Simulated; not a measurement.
# KF6RhRb2, PBE: a self-consistent calculation at fixed positions

Program: an electronic-structure code (development build), plane waves with its own PAW datasets. The cell is strained, with displaced atoms. It was generated, and needn't be a real material.

## Input

Lengths are in Å, energies in eV and positions fractional. Keys for the starting density, mixing and convergence are left out.

```yaml
crystal:
  lattice:
    - [0.204685, 4.469667, 4.299535]
    - [4.467929, 0.059426, 4.444793]
    - [4.316218, 4.463215, 0.211136]
  atoms:
    - { symbol: K, position: [0.516949, 0.49583, 0.489883] }
    - { symbol: F, position: [0.787212, 0.224605, 0.215717] }
    - { symbol: F, position: [0.226907, 0.773246, 0.226566] }
    - { symbol: F, position: [0.227145, 0.782022, 0.76382] }
    - { symbol: F, position: [0.788746, 0.228526, 0.748753] }
    - { symbol: F, position: [0.207442, 0.207985, 0.792357] }
    - { symbol: F, position: [0.784257, 0.757757, 0.226155] }
    - { symbol: Rh, position: [0.006168, 0.007274, 0.002377] }
    - { symbol: Rb, position: [0.242725, 0.236874, 0.272996] }
    - { symbol: Rb, position: [0.752105, 0.751165, 0.758789] }
kpoints:
  mp_grid: { grid: [4, 4, 4], shift: [0.0, 0.0, 0.0] }
magnetization:
  spin_polarized: false
scf:
  occupations: { method: cold, width: 0.1073 }
  lower_state_search: "off"
hamiltonian:
  pseudopotentials: { kind: paw }
  xc: pbe
basis:
  ecutwfc: 420
```

## Result

- Free energy: -19330.8786 eV per cell, -1933.0879 eV per atom (its zero depends on the PAW datasets)
- Energy extrapolated to zero smearing: -19330.8786 eV per cell
- Valence electrons: 86
- k-points at the start of the run: 36
- Spin: not polarised

Electrons near each atom are the smooth valence density's integral over a sphere (radii in Å: K 1.40, F 0.96, Rh 1.40, Rb 1.40). The spheres may overlap, only waves up to 11 Å⁻¹ are summed, and the values aren't ionic charges.

| Atom | Electrons |
|---|---|
| K 1 | 8.05 |
| F 2 | 6.79 |
| F 3 | 6.71 |
| F 4 | 6.72 |
| F 5 | 6.69 |
| F 6 | 6.89 |
| F 7 | 6.73 |
| Rh 8 | 17.38 |
| Rb 9 | 7.47 |
| Rb 10 | 7.46 |

Long-wave Fourier components of the smooth valence density, as its integral over the cell times exp(-iG·r), in electrons:

| h k l | d, Å | Re | Im |
|---|---|---|---|
| 1 1 1 | 5.184 | 12.5 | -0.90 |
| 0 1 0 | 5.092 | 13.7 | -0.56 |
| 1 0 0 | 4.859 | 15.3 | 0.11 |
| 0 0 1 | 4.849 | 11.8 | -0.57 |
| 1 0 1 | 4.436 | 21.0 | -0.50 |
| 0 1 1 | 4.278 | 21.0 | 1.55 |
| 1 1 0 | 4.255 | 21.4 | -5.28 |
| 1 2 1 | 3.151 | 15.1 | -3.08 |
| 1 1 2 | 3.097 | 14.1 | -3.83 |
| 2 1 1 | 3.093 | 14.9 | -3.63 |
| 1 -1 0 | 3.062 | 14.6 | -0.99 |
| 0 1 -1 | 3.049 | 14.2 | -1.09 |
| 1 0 -1 | 2.899 | 13.8 | -1.20 |
| 2 1 2 | 2.697 | 4.52 | -1.31 |

This state isn't known to be the ground state.
